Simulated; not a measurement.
# Rh2F6, PBE: a self-consistent calculation at fixed positions

Program: an electronic-structure code (development build), plane waves with its own PAW datasets. The cell is a known structure type with other elements put in, at an estimated volume. It was generated, and needn't be a real material.

## Input

Lengths are in Å, energies in eV and positions fractional. Keys for the starting density, mixing and convergence are left out.

```yaml
crystal:
  lattice:
    - [4.03475624, 0.0, 0.0]
    - [0.0, 4.03475624, 0.0]
    - [0.0, 0.0, 8.06951248]
  atoms:
    - { symbol: Rh, position: [0.0, 0.0, 0.0], spin: 4.0 }
    - { symbol: Rh, position: [0.0, 0.0, 0.5], spin: -4.0 }
    - { symbol: F, position: [0.5, 0.0, 0.0] }
    - { symbol: F, position: [0.5, 0.0, 0.5] }
    - { symbol: F, position: [0.0, 0.5, 0.0] }
    - { symbol: F, position: [0.0, 0.5, 0.5] }
    - { symbol: F, position: [0.0, 0.0, 0.25] }
    - { symbol: F, position: [0.0, 0.0, 0.75] }
kpoints:
  mp_grid: { grid: [5, 5, 3], shift: [0.0, 0.0, 0.5] }
magnetization:
  spin_polarized: true
scf:
  occupations: { method: fermi_dirac, width: 0.0125 }
hamiltonian:
  pseudopotentials: { kind: paw }
  xc: pbe
basis:
  ecutwfc: 420
```

## Result

- Free energy: -17650.1510 eV per cell, -2206.2689 eV per atom (its zero depends on the PAW datasets)
- Energy extrapolated to zero smearing: -17650.1487 eV per cell
- Valence electrons: 76
- k-points at the start of the run: 12
- Spin: collinear
- Total spin moment of the cell: about 1.9 μB

Electrons near each atom are the smooth valence density's integral over a sphere (radii in Å: Rh 1.40, F 0.96). The spheres may overlap, only waves up to 11 Å⁻¹ are summed, and the values aren't ionic charges. The spin moments are the program's own, from other spheres that don't overlap.

| Atom | Electrons | Spin moment, μB |
|---|---|---|
| Rh 1 | 16.25 | 0.65 |
| Rh 2 | 16.25 | 0.65 |
| F 3 | 6.69 | 0.05 |
| F 4 | 6.69 | 0.05 |
| F 5 | 6.69 | 0.05 |
| F 6 | 6.69 | 0.05 |
| F 7 | 6.69 | 0.05 |
| F 8 | 6.69 | 0.05 |

Long-wave Fourier components of the smooth valence density, as the integral over the cell of the density times exp(-iG·r), in electrons:

| h k l | d, Å | Re | Im |
|---|---|---|---|
| 0 0 2 | 4.035 | 37.4 | 0.00 |
| 0 1 0 | 4.035 | 37.4 | 0.00 |
| 1 0 0 | 4.035 | 37.4 | 0.00 |
| 0 1 2 | 2.853 | 9.49 | 0.00 |
| 0 1 -2 | 2.853 | 9.49 | 0.00 |
| 1 0 2 | 2.853 | 9.49 | 0.00 |
| 1 0 -2 | 2.853 | 9.49 | 0.00 |
| 1 1 0 | 2.853 | 9.51 | 0.00 |
| 1 -1 0 | 2.853 | 9.51 | 0.00 |
| 1 1 2 | 2.329 | -10.9 | 0.00 |
| 1 1 -2 | 2.329 | -10.9 | 0.00 |
| 1 -1 2 | 2.329 | -10.9 | 0.00 |
| 1 -1 -2 | 2.329 | -10.9 | 0.00 |
| 0 0 4 | 2.017 | 37.6 | 0.00 |

This state isn't known to be the ground state.
